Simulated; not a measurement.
# Bi4Sb4S4, PBE with spin-orbit coupling: a self-consistent calculation at fixed positions

Program: an electronic-structure code (development build), plane waves with its own PAW datasets. The cell is a known structure type with other elements put in, at an estimated volume. It was generated, and needn't be a real material.

## Input

Lengths are in Å, energies in eV and positions fractional. Keys for the starting density, mixing and convergence are left out.

```yaml
crystal:
  lattice:
    - [6.613586, 0.0, 0.0]
    - [0.0, 6.613586, 0.0]
    - [0.0, 0.0, 6.613586]
  atoms:
    - { symbol: Bi, position: [0.98123, 0.98123, 0.98123] }
    - { symbol: Bi, position: [0.51877, 0.01877, 0.48123] }
    - { symbol: Bi, position: [0.48123, 0.51877, 0.01877] }
    - { symbol: Bi, position: [0.01877, 0.48123, 0.51877] }
    - { symbol: Sb, position: [0.62674, 0.62674, 0.62674] }
    - { symbol: Sb, position: [0.87326, 0.37326, 0.12674] }
    - { symbol: Sb, position: [0.12674, 0.87326, 0.37326] }
    - { symbol: Sb, position: [0.37326, 0.12674, 0.87326] }
    - { symbol: S, position: [0.38118, 0.38118, 0.38118] }
    - { symbol: S, position: [0.11882, 0.61882, 0.88118] }
    - { symbol: S, position: [0.88118, 0.11882, 0.61882] }
    - { symbol: S, position: [0.61882, 0.88118, 0.11882] }
kpoints:
  mp_grid: { grid: [3, 3, 3], shift: [0.5, 0.5, 0.5] }
magnetization:
  noncollinear: true
  spin_orbit: true
scf:
  occupations: { method: fermi_dirac }
hamiltonian:
  pseudopotentials: { kind: paw_fr }
  xc: pbe
basis:
  ecutwfc: 420
```

## Result

- Free energy: -79303.7199 eV per cell, -6608.6433 eV per atom (its zero depends on the PAW datasets)
- Energy extrapolated to zero smearing: -79303.6379 eV per cell
- Valence electrons: 144
- k-points at the start of the run: 4
- Spin: spinor wavefunctions, with every site's spin moment under 0.01 μB

Electrons near each atom are the smooth valence density's integral over a sphere (radii in Å: Bi 1.40, Sb 1.40, S 1.32). The spheres may overlap, only waves up to 11 Å⁻¹ are summed, and the values aren't ionic charges.

| Atom | Electrons |
|---|---|
| Bi 1 | 13.01 |
| Bi 2 | 13.01 |
| Bi 3 | 13.01 |
| Bi 4 | 13.01 |
| Sb 5 | 13.15 |
| Sb 6 | 13.15 |
| Sb 7 | 13.15 |
| Sb 8 | 13.15 |
| S 9 | 5.35 |
| S 10 | 5.35 |
| S 11 | 5.35 |
| S 12 | 5.35 |

Long-wave Fourier components of the smooth valence density, as its integral over the cell times exp(-iG·r), in electrons:

| h k l | d, Å | Re | Im |
|---|---|---|---|
| 0 1 1 | 4.676 | 0.00 | -9.68 |
| 0 1 -1 | 4.676 | 0.00 | -9.68 |
| 1 0 1 | 4.676 | 0.00 | -9.68 |
| 1 0 -1 | 4.676 | 0.00 | 9.68 |
| 1 1 0 | 4.676 | 0.00 | -9.68 |
| 1 -1 0 | 4.676 | 0.00 | -9.68 |
| 1 1 1 | 3.818 | 18.3 | -10.8 |
| 1 1 -1 | 3.818 | 18.3 | 10.8 |
| 1 -1 1 | 3.818 | 18.3 | 10.8 |
| 1 -1 -1 | 3.818 | 18.3 | -10.8 |
| 0 0 2 | 3.307 | 34.0 | 0.00 |
| 0 2 0 | 3.307 | 34.0 | 0.00 |
| 2 0 0 | 3.307 | 34.0 | 0.00 |
| 0 1 2 | 2.958 | 0.00 | 24.1 |

This state isn't known to be the ground state.
